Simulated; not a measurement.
# O2Gd2S, PBE0: a self-consistent calculation at fixed positions

Program: an electronic-structure code (development build), plane waves with its own PAW datasets. The cell matches entry 1521699 of the Crystallography Open Database, at 0.993 times its volume per atom.

## Input

Lengths are in Å, energies in eV and positions fractional. Keys for the starting density, mixing and convergence are left out.

```yaml
crystal:
  lattice:
    - [1.921034, 3.327324, 0.0]
    - [-1.921034, 3.327324, 0.0]
    - [0.0, 0.0, 6.648543]
  atoms:
    - { symbol: O, position: [0.3333, 0.3334, 0.372], spin: 0.0 }
    - { symbol: O, position: [0.6667, 0.6666, 0.628], spin: 0.0 }
    - { symbol: Gd, position: [0.6667, 0.6666, 0.268], spin: -7.0 }
    - { symbol: Gd, position: [0.3333, 0.3334, 0.732], spin: 7.0 }
    - { symbol: S, position: [0.0, 0.0, 0.0], spin: 0.0 }
kpoints:
  mp_grid: { grid: [3, 3, 2], shift: [0, 0, 0] }
magnetization:
  spin_polarized: true
scf:
  occupations: { method: fermi_dirac }
hamiltonian:
  pseudopotentials: { kind: paw }
  xc: pbe0
basis:
  ecutwfc: 420
```

## Result

The hybrid ran on the mesh above. Its free energy and density were then corrected to a 5×5×3 mesh, by adding the change that a PBE run showed between the two meshes.

- Free energy: -20715.0333 eV per cell, -4143.0067 eV per atom (its zero depends on the PAW datasets)
- Valence electrons: 54
- k-points at the start of the run: 8
- Spin: collinear
- Total spin moment of the cell: about 0.0 μB

Electrons near each atom are the smooth valence density's integral over a sphere (radii in Å: O 0.95, Gd 1.40, S 1.32). The spheres may overlap, only waves up to 11 Å⁻¹ are summed, and the values aren't ionic charges. The spin moments are the program's own, from other spheres that don't overlap.

| Atom | Electrons | Spin moment, μB |
|---|---|---|
| O 1 | 5.74 | 0.02 |
| O 2 | 5.74 | -0.02 |
| Gd 3 | 15.70 | -6.88 |
| Gd 4 | 15.70 | 6.88 |
| S 5 | 5.54 | 0.00 |

Long-wave Fourier components of the smooth valence density, as its integral over the cell times exp(-iG·r), in electrons:

| h k l | d, Å | Re | Im |
|---|---|---|---|
| 0 0 1 | 6.649 | -6.35 | 0.00 |
| 0 1 0 | 3.327 | -13.1 | 0.00 |
| 1 0 0 | 3.327 | -13.0 | 0.00 |
| 1 1 0 | 3.327 | -13.0 | 0.00 |
| 0 0 2 | 3.324 | -19.2 | 0.00 |
| 0 1 1 | 2.975 | 19.1 | 0.00 |
| 0 1 -1 | 2.975 | -4.99 | 0.00 |
| 1 0 1 | 2.975 | 19.1 | 0.00 |
| 1 0 -1 | 2.975 | -4.99 | 0.00 |
| 1 1 1 | 2.975 | -4.99 | 0.00 |
| 1 1 -1 | 2.975 | 19.1 | 0.00 |
| 0 1 2 | 2.352 | 12.9 | 0.00 |
| 0 1 -2 | 2.352 | 6.31 | 0.00 |
| 1 0 2 | 2.352 | 12.9 | 0.00 |

This state isn't known to be the ground state.
